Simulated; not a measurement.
# Ir5Th, PBE: a self-consistent calculation at fixed positions

Program: an electronic-structure code (development build), plane waves with its own PAW datasets. The cell is strained, with displaced atoms. It was generated, and needn't be a real material.

## Input

Lengths are in Å, energies in eV and positions fractional. Keys for the starting density, mixing and convergence are left out.

```yaml
crystal:
  lattice:
    - [5.363481, -0.00086, 0.002701]
    - [-2.682485, 4.641412, -0.001003]
    - [0.002179, 0.000324, 4.326545]
  atoms:
    - { symbol: Ir, position: [0.33705, 0.668239, 0.995549] }
    - { symbol: Ir, position: [0.656717, 0.335123, 0.001597] }
    - { symbol: Ir, position: [0.513404, 0.013599, 0.507216] }
    - { symbol: Ir, position: [0.499275, 0.505998, 0.49501] }
    - { symbol: Ir, position: [0.014838, 0.513207, 0.513087] }
    - { symbol: Th, position: [0.997291, 0.002464, 0.005215] }
kpoints:
  mp_grid: { grid: [4, 4, 4], shift: [0.0, 0.0, 0.0] }
magnetization:
  spin_polarized: false
scf:
  occupations: { method: fermi_dirac }
  lower_state_search: "off"
hamiltonian:
  pseudopotentials: { kind: paw }
  xc: pbe
basis:
  ecutwfc: 420
```

## Result

- Free energy: -72912.7479 eV per cell, -12152.1246 eV per atom (its zero depends on the PAW datasets)
- Energy extrapolated to zero smearing: -72912.6480 eV per cell
- Valence electrons: 97
- k-points at the start of the run: 36
- Spin: not polarised

Electrons near each atom are the smooth valence density's integral over a sphere (radii in Å: Ir 1.40, Th 1.40). The spheres may overlap, only waves up to 11 Å⁻¹ are summed, and the values aren't ionic charges.

| Atom | Electrons |
|---|---|
| Ir 1 | 16.18 |
| Ir 2 | 16.15 |
| Ir 3 | 16.14 |
| Ir 4 | 16.17 |
| Ir 5 | 16.13 |
| Th 6 | 8.53 |

Long-wave Fourier components of the smooth valence density, as its integral over the cell times exp(-iG·r), in electrons:

| h k l | d, Å | Re | Im |
|---|---|---|---|
| 1 -1 0 | 4.645 | -18.6 | 0.55 |
| 1 0 0 | 4.643 | -20.6 | -0.33 |
| 0 1 0 | 4.641 | -19.7 | 0.51 |
| 0 0 1 | 4.327 | -6.09 | 1.26 |
| 1 -1 1 | 3.167 | 4.62 | -2.60 |
| 1 0 1 | 3.167 | 3.83 | 0.48 |
| 0 1 1 | 3.165 | 3.77 | -0.61 |
| 1 -1 -1 | 3.164 | 5.30 | 1.21 |
| 0 1 -1 | 3.164 | 4.51 | -0.04 |
| 1 0 -1 | 3.164 | 3.06 | -0.48 |
| 2 -1 0 | 2.682 | 11.4 | 0.80 |
| 1 -2 0 | 2.680 | 11.5 | 0.00 |
| 1 1 0 | 2.680 | 11.7 | 2.94 |
| 2 -2 0 | 2.322 | 15.2 | 0.11 |

This state isn't known to be the ground state.
